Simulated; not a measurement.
# Ga4, PBE: a self-consistent calculation at fixed positions

Program: an electronic-structure code (development build), plane waves with its own PAW datasets. The cell is a known structure type with other elements put in, then strained and with its atoms displaced. It was generated, and needn't be a real material.

## Input

Lengths are in Å, energies in eV and positions fractional. Keys for the starting density, mixing and convergence are left out.

```yaml
crystal:
  lattice:
    - [3.34034, -0.045556, 0.005482]
    - [1.742177, -5.373859, -0.122258]
    - [-0.007238, -0.104427, -4.603232]
  atoms:
    - { symbol: Ga, position: [0.133049, 0.835481, 0.933044] }
    - { symbol: Ga, position: [0.435337, 0.194286, 0.420227] }
    - { symbol: Ga, position: [0.95925, 0.191773, 0.086117] }
    - { symbol: Ga, position: [0.632541, 0.818538, 0.551421] }
kpoints:
  mp_grid: { grid: [6, 4, 4], shift: [0.0, 0.5, 0.5] }
magnetization:
  spin_polarized: false
scf:
  occupations: { method: gaussian, width: 0.031 }
  lower_state_search: "off"
hamiltonian:
  pseudopotentials: { kind: paw }
  xc: pbe
basis:
  ecutwfc: 420
```

## Result

- Free energy: -15127.7248 eV per cell, -3781.9312 eV per atom (its zero depends on the PAW datasets)
- Energy extrapolated to zero smearing: -15127.7238 eV per cell
- Valence electrons: 52
- k-points at the start of the run: 48
- Spin: not polarised

Electrons near each atom are the smooth valence density's integral over a sphere (radii in Å: Ga 1.40). The spheres may overlap, only waves up to 11 Å⁻¹ are summed, and the values aren't ionic charges.

| Atom | Electrons |
|---|---|
| Ga 1 | 12.29 |
| Ga 2 | 12.42 |
| Ga 3 | 12.46 |
| Ga 4 | 12.28 |

Long-wave Fourier components of the smooth valence density, as its integral over the cell times exp(-iG·r), in electrons:

| h k l | d, Å | Re | Im |
|---|---|---|---|
| 0 1 0 | 5.345 | 18.5 | -1.22 |
| 0 0 1 | 4.599 | -0.60 | -2.95 |
| 0 1 1 | 3.569 | -14.8 | -0.62 |
| 0 1 -1 | 3.410 | 16.0 | -0.44 |
| 1 1 0 | 3.212 | -0.71 | -1.81 |
| 1 0 0 | 3.163 | 0.43 | -1.35 |
| 0 2 0 | 2.673 | -22.2 | 2.70 |
| 1 1 1 | 2.646 | 23.9 | -6.20 |
| 1 0 -1 | 2.628 | 24.1 | -6.87 |
| 1 1 -1 | 2.622 | 24.7 | -8.32 |
| 1 0 1 | 2.585 | 24.0 | -6.76 |
| 1 2 0 | 2.470 | 0.84 | 0.07 |
| 1 -1 0 | 2.404 | 2.08 | -0.30 |
| 0 2 1 | 2.359 | -8.11 | 3.30 |

This state isn't known to be the ground state.
